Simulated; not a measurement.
# La3GaBr3, PBE: a self-consistent calculation at fixed positions

Program: an electronic-structure code (development build), plane waves with its own PAW datasets. The cell is a known structure type with other elements put in, at an estimated volume. It was generated, and needn't be a real material.

## Input

Lengths are in Å, energies in eV and positions fractional. Keys for the starting density, mixing and convergence are left out.

```yaml
crystal:
  lattice:
    - [6.095191, 0.0, 0.0]
    - [0.0, 6.095191, 0.0]
    - [0.0, 0.0, 6.095191]
  atoms:
    - { symbol: La, position: [0.5, 0.5, 0.0] }
    - { symbol: La, position: [0.0, 0.5, 0.5] }
    - { symbol: La, position: [0.5, 0.0, 0.5] }
    - { symbol: Ga, position: [0.5, 0.5, 0.5] }
    - { symbol: Br, position: [0.5, 0.0, 0.0] }
    - { symbol: Br, position: [0.0, 0.5, 0.0] }
    - { symbol: Br, position: [0.0, 0.0, 0.5] }
kpoints:
  mp_grid: { grid: [3, 3, 3], shift: [0.5, 0.5, 0.5] }
magnetization:
  spin_polarized: false
scf:
  occupations: { method: fermi_dirac, width: 0.149 }
  lower_state_search: "off"
hamiltonian:
  pseudopotentials: { kind: paw }
  xc: pbe
basis:
  ecutwfc: 420
```

## Result

- Free energy: -30892.7170 eV per cell, -4413.2453 eV per atom (its zero depends on the PAW datasets)
- Energy extrapolated to zero smearing: -30892.5792 eV per cell
- Valence electrons: 67
- k-points at the start of the run: 4
- Spin: not polarised

Electrons near each atom are the smooth valence density's integral over a sphere (radii in Å: La 1.40, Ga 1.40, Br 1.40). The spheres may overlap, only waves up to 11 Å⁻¹ are summed, and the values aren't ionic charges.

| Atom | Electrons |
|---|---|
| La 1 | 8.23 |
| La 2 | 8.23 |
| La 3 | 8.23 |
| Ga 4 | 12.12 |
| Br 5 | 6.15 |
| Br 6 | 6.15 |
| Br 7 | 6.15 |

Long-wave Fourier components of the smooth valence density, as its integral over the cell times exp(-iG·r), in electrons:

| h k l | d, Å | Re | Im |
|---|---|---|---|
| 0 0 1 | 6.095 | -14.6 | 0.00 |
| 0 1 0 | 6.095 | -14.6 | 0.00 |
| 1 0 0 | 6.095 | -14.6 | 0.00 |
| 1 1 1 | 3.519 | -5.69 | 0.00 |
| 1 1 -1 | 3.519 | -5.69 | 0.00 |
| 1 -1 1 | 3.519 | -5.69 | 0.00 |
| 1 -1 -1 | 3.519 | -5.69 | 0.00 |
| 0 0 2 | 3.048 | 30.3 | 0.00 |
| 0 2 0 | 3.048 | 30.3 | 0.00 |
| 2 0 0 | 3.048 | 30.3 | 0.00 |
| 0 1 2 | 2.726 | -9.39 | 0.00 |
| 0 1 -2 | 2.726 | -9.39 | 0.00 |
| 0 2 1 | 2.726 | -9.39 | 0.00 |
| 0 2 -1 | 2.726 | -9.39 | 0.00 |

This state isn't known to be the ground state.
